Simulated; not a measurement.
# Nd4Bi4, PBE +U: a self-consistent calculation at fixed positions

Program: an electronic-structure code (development build), plane waves with its own PAW datasets. The cell is a slab in vacuum. It was generated, and needn't be a real material.

## Input

Lengths are in Å, energies in eV and positions fractional. Keys for the starting density, mixing and convergence are left out.

```yaml
crystal:
  lattice:
    - [4.509881, 0.0, 0.0]
    - [-0.009232, -6.405466, 0.0]
    - [0.0, 0.0, 17.401155]
  atoms:
    - { symbol: Nd, position: [0.793561, 0.756424, 0.064228], spin: 3.0 }
    - { symbol: Nd, position: [0.225951, 0.25966, 0.206827], spin: -3.0 }
    - { symbol: Nd, position: [0.726403, 0.719004, 0.319261], spin: 3.0 }
    - { symbol: Nd, position: [0.266697, 0.260959, 0.470744], spin: -3.0 }
    - { symbol: Bi, position: [0.777118, 0.264178, 0.066449] }
    - { symbol: Bi, position: [0.18381, 0.762423, 0.205293] }
    - { symbol: Bi, position: [0.664858, 0.279381, 0.339638] }
    - { symbol: Bi, position: [0.224608, 0.826398, 0.461953] }
kpoints:
  mp_grid: { grid: [4, 3, 1], shift: [0.0, 0.0, 0.0] }
magnetization:
  spin_polarized: true
scf:
  occupations: { method: fermi_dirac }
hamiltonian:
  pseudopotentials: { kind: paw }
  xc: pbe
  hubbard:
    projectors: all-electron-ortho-atomic
    sites: [{ species: Nd, l: f, u: 4.54, j: 1.0 }]
basis:
  ecutwfc: 420
```

## Result

- Free energy: -78915.6779 eV per cell, -9864.4597 eV per atom (its zero depends on the PAW datasets)
- Energy extrapolated to zero smearing: -78915.5956 eV per cell
- Valence electrons: 116
- k-points at the start of the run: 7
- Spin: collinear
- Total spin moment of the cell: about 0.6 μB

Electrons near each atom are the smooth valence density's integral over a sphere (radii in Å: Nd 1.40, Bi 1.40). The spheres may overlap, only waves up to 11 Å⁻¹ are summed, and the values aren't ionic charges. The spin moments are the program's own, from other spheres that don't overlap.

| Atom | Electrons | Spin moment, μB |
|---|---|---|
| Nd 1 | 11.61 | 3.63 |
| Nd 2 | 11.43 | -3.02 |
| Nd 3 | 11.53 | 2.99 |
| Nd 4 | 11.53 | -3.04 |
| Bi 5 | 12.94 | -0.01 |
| Bi 6 | 13.14 | -0.02 |
| Bi 7 | 13.13 | 0.02 |
| Bi 8 | 12.97 | 0.01 |

Long-wave Fourier components of the smooth valence density, as its integral over the cell times exp(-iG·r), in electrons:

| h k l | d, Å | Re | Im |
|---|---|---|---|
| 0 0 1 | 17.401 | -7.56 | -69.3 |
| 0 0 2 | 8.701 | 5.41 | -0.21 |
| 0 1 0 | 6.405 | 0.29 | -1.32 |
| 0 1 1 | 6.011 | -2.72 | 3.50 |
| 0 1 -1 | 6.011 | -4.10 | -1.90 |
| 0 0 3 | 5.800 | -5.36 | -19.1 |
| 0 1 2 | 5.158 | 7.52 | -4.81 |
| 0 1 -2 | 5.158 | 4.16 | -2.83 |
| 1 0 0 | 4.510 | 4.13 | -0.77 |
| 1 0 1 | 4.366 | 9.95 | 22.0 |
| 1 0 -1 | 4.366 | 6.90 | 25.3 |
| 0 0 4 | 4.350 | 12.1 | -4.56 |
| 0 1 3 | 4.300 | -12.0 | -5.31 |
| 0 1 -3 | 4.300 | -2.72 | -0.54 |

This state isn't known to be the ground state. An open f shell has many self-consistent states, and a run often ends in a higher one.
